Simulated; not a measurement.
# Gd2Tl6, PBE: a self-consistent calculation at fixed positions

Program: an electronic-structure code (development build), plane waves with its own PAW datasets. The cell matches entry 1523857 of the Crystallography Open Database, at 1.043 times its volume per atom.

## Input

Lengths are in Å, energies in eV and positions fractional. Keys for the starting density, mixing and convergence are left out.

```yaml
crystal:
  lattice:
    - [4.75616337, 0.0, 0.0]
    - [0.0, 9.51232673, 0.0]
    - [0.0, 0.0, 4.75616337]
  atoms:
    - { symbol: Gd, position: [0.0, 0.0, 0.0], spin: 7.0 }
    - { symbol: Gd, position: [0.0, 0.5, 0.0], spin: -7.0 }
    - { symbol: Tl, position: [0.0, 0.25, 0.5] }
    - { symbol: Tl, position: [0.0, 0.75, 0.5] }
    - { symbol: Tl, position: [0.5, 0.0, 0.5] }
    - { symbol: Tl, position: [0.5, 0.5, 0.5] }
    - { symbol: Tl, position: [0.5, 0.25, 0.0] }
    - { symbol: Tl, position: [0.5, 0.75, 0.0] }
kpoints:
  mp_grid: { grid: [4, 2, 4], shift: [0.5, 0.0, 0.5] }
magnetization:
  spin_polarized: true
scf:
  occupations: { method: gaussian, width: 0.1666 }
hamiltonian:
  pseudopotentials: { kind: paw }
  xc: pbe
basis:
  ecutwfc: 420
```

## Result

- Free energy: -87331.3573 eV per cell, -10916.4197 eV per atom (its zero depends on the PAW datasets)
- Energy extrapolated to zero smearing: -87331.3268 eV per cell
- Valence electrons: 114
- k-points at the start of the run: 6
- Spin: collinear
- Total spin moment of the cell: about 0.0 μB

Electrons near each atom are the smooth valence density's integral over a sphere (radii in Å: Gd 1.40, Tl 1.40). The spheres may overlap, only waves up to 11 Å⁻¹ are summed, and the values aren't ionic charges. The spin moments are the program's own, from other spheres that don't overlap.

| Atom | Electrons | Spin moment, μB |
|---|---|---|
| Gd 1 | 15.68 | 7.03 |
| Gd 2 | 15.68 | -7.03 |
| Tl 3 | 11.33 | 0.00 |
| Tl 4 | 11.33 | 0.00 |
| Tl 5 | 11.33 | 0.01 |
| Tl 6 | 11.33 | -0.01 |
| Tl 7 | 11.33 | 0.00 |
| Tl 8 | 11.33 | 0.00 |

Long-wave Fourier components of the smooth valence density, as its integral over the cell times exp(-iG·r), in electrons:

| h k l | d, Å | Re | Im |
|---|---|---|---|
| 0 0 1 | 4.756 | 8.18 | 0.00 |
| 1 0 0 | 4.756 | 8.18 | 0.00 |
| 0 2 0 | 4.756 | 8.19 | 0.00 |
| 1 0 1 | 3.363 | 7.12 | 0.00 |
| 1 0 -1 | 3.363 | 7.12 | 0.00 |
| 0 2 1 | 3.363 | 7.11 | 0.00 |
| 0 2 -1 | 3.363 | 7.11 | 0.00 |
| 1 2 0 | 3.363 | 7.11 | 0.00 |
| 1 -2 0 | 3.363 | 7.11 | 0.00 |
| 1 2 1 | 2.746 | 56.4 | 0.00 |
| 1 2 -1 | 2.746 | 56.4 | 0.00 |
| 1 -2 1 | 2.746 | 56.4 | 0.00 |
| 1 -2 -1 | 2.746 | 56.4 | 0.00 |
| 0 0 2 | 2.378 | 47.0 | 0.00 |

This state isn't known to be the ground state.
